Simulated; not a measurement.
# V2H2, HSE06: a self-consistent calculation at fixed positions

Program: an electronic-structure code (development build), plane waves with its own PAW datasets. The cell is a known structure type with other elements put in, at an estimated volume. It was generated, and needn't be a real material.

## Input

Lengths are in Å, energies in eV and positions fractional. Keys for the starting density, mixing and convergence are left out.

```yaml
crystal:
  lattice:
    - [0.0, 2.749296, 0.0]
    - [2.749296, 0.0, 0.0]
    - [1.374648, 1.374648, -4.70481]
  atoms:
    - { symbol: V, position: [0.0, 0.0, 0.0] }
    - { symbol: V, position: [0.75, 0.25, 0.5] }
    - { symbol: H, position: [0.5, 0.5, 0.0] }
    - { symbol: H, position: [0.25, 0.75, 0.5] }
kpoints:
  mp_grid: { grid: [4, 4, 2], shift: [0, 0, 0] }
magnetization:
  spin_polarized: false
scf:
  occupations: { method: fermi_dirac }
hamiltonian:
  pseudopotentials: { kind: paw }
  xc: hse06
basis:
  ecutwfc: 420
```

## Result

The hybrid ran on the mesh above. Its free energy and density were then corrected to a 7×7×4 mesh, by adding the change that a PBE run showed between the two meshes.

- Free energy: -5852.8554 eV per cell, -1463.2139 eV per atom (its zero depends on the PAW datasets)
- Valence electrons: 28
- k-points at the start of the run: 14
- Spin: not polarised

Electrons near each atom are the smooth valence density's integral over a sphere (radii in Å: V 1.40, H 0.66). The spheres may overlap, only waves up to 11 Å⁻¹ are summed, and the values aren't ionic charges.

| Atom | Electrons |
|---|---|
| V 1 | 12.32 |
| V 2 | 12.32 |
| H 3 | 0.69 |
| H 4 | 0.69 |

Long-wave Fourier components of the smooth valence density, as its integral over the cell times exp(-iG·r), in electrons:

| h k l | d, Å | Re | Im |
|---|---|---|---|
| 0 1 0 | 2.639 | 6.92 | -6.92 |
| 0 1 1 | 2.639 | 6.92 | 6.92 |
| 1 0 0 | 2.639 | 6.92 | 6.92 |
| 1 0 1 | 2.639 | 6.92 | -6.92 |
| 0 0 2 | 2.352 | 14.6 | 0.00 |
| 0 1 2 | 2.067 | 5.38 | -5.38 |
| 0 1 -1 | 2.067 | 5.39 | 5.39 |
| 1 0 2 | 2.067 | 5.38 | 5.38 |
| 1 0 -1 | 2.067 | 5.39 | -5.39 |
| 1 1 0 | 1.797 | 10.5 | 0.00 |
| 1 1 2 | 1.797 | 10.5 | 0.00 |
| 1 -1 1 | 1.797 | 10.5 | 0.00 |
| 1 -1 -1 | 1.797 | 10.5 | 0.00 |
| 0 1 3 | 1.553 | 3.77 | 3.77 |

This state isn't known to be the ground state.
